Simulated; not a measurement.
# SnNiTh, LDA: a self-consistent calculation at fixed positions

Program: an electronic-structure code (development build), plane waves with its own PAW datasets. The cell is strained, with displaced atoms. It was generated, and needn't be a real material.

## Input

Lengths are in Å, energies in eV and positions fractional. Keys for the starting density, mixing and convergence are left out.

```yaml
crystal:
  lattice:
    - [-0.02981, 3.341381, 3.364179]
    - [3.335928, 0.041559, 3.292809]
    - [3.400072, 3.334155, -0.022584]
  atoms:
    - { symbol: Sn, position: [0.003648, 0.975308, 0.976883] }
    - { symbol: Ni, position: [0.226699, 0.248664, 0.2418] }
    - { symbol: Th, position: [0.494858, 0.505651, 0.511868] }
kpoints:
  mp_grid: { grid: [5, 5, 5], shift: [0.0, 0.0, 0.5] }
magnetization:
  spin_polarized: false
scf:
  occupations: { method: methfessel_paxton, width: 0.0866 }
  lower_state_search: "off"
hamiltonian:
  pseudopotentials: { kind: paw }
  xc: lda
basis:
  ecutwfc: 420
```

## Result

- Free energy: -24526.9447 eV per cell, -8175.6482 eV per atom (its zero depends on the PAW datasets)
- Energy extrapolated to zero smearing: -24526.9447 eV per cell
- Valence electrons: 44
- k-points at the start of the run: 63
- Spin: not polarised

Electrons near each atom are the smooth valence density's integral over a sphere (radii in Å: Sn 1.40, Ni 1.38, Th 1.40). The spheres may overlap, only waves up to 11 Å⁻¹ are summed, and the values aren't ionic charges.

| Atom | Electrons |
|---|---|
| Sn 1 | 12.37 |
| Ni 2 | 17.69 |
| Th 3 | 8.52 |

Long-wave Fourier components of the smooth valence density, as its integral over the cell times exp(-iG·r), in electrons:

| h k l | d, Å | Re | Im |
|---|---|---|---|
| 1 0 0 | 3.905 | 6.30 | -15.5 |
| 0 0 1 | 3.893 | 4.79 | -13.3 |
| 1 1 1 | 3.860 | 0.60 | 18.0 |
| 0 1 0 | 3.796 | 4.15 | -13.4 |
| 0 1 1 | 3.382 | -1.07 | 1.27 |
| 1 1 0 | 3.338 | -0.68 | -1.06 |
| 1 0 1 | 3.317 | -0.63 | -1.92 |
| 1 0 -1 | 2.410 | 20.5 | 0.28 |
| 1 1 2 | 2.381 | 19.5 | 5.36 |
| 2 1 1 | 2.371 | 19.4 | 5.62 |
| 1 -1 0 | 2.356 | 20.0 | 0.64 |
| 1 2 1 | 2.343 | 19.2 | 4.93 |
| 0 1 -1 | 2.336 | 20.0 | -0.36 |
| 0 1 2 | 2.052 | 2.46 | 13.0 |

This state isn't known to be the ground state.
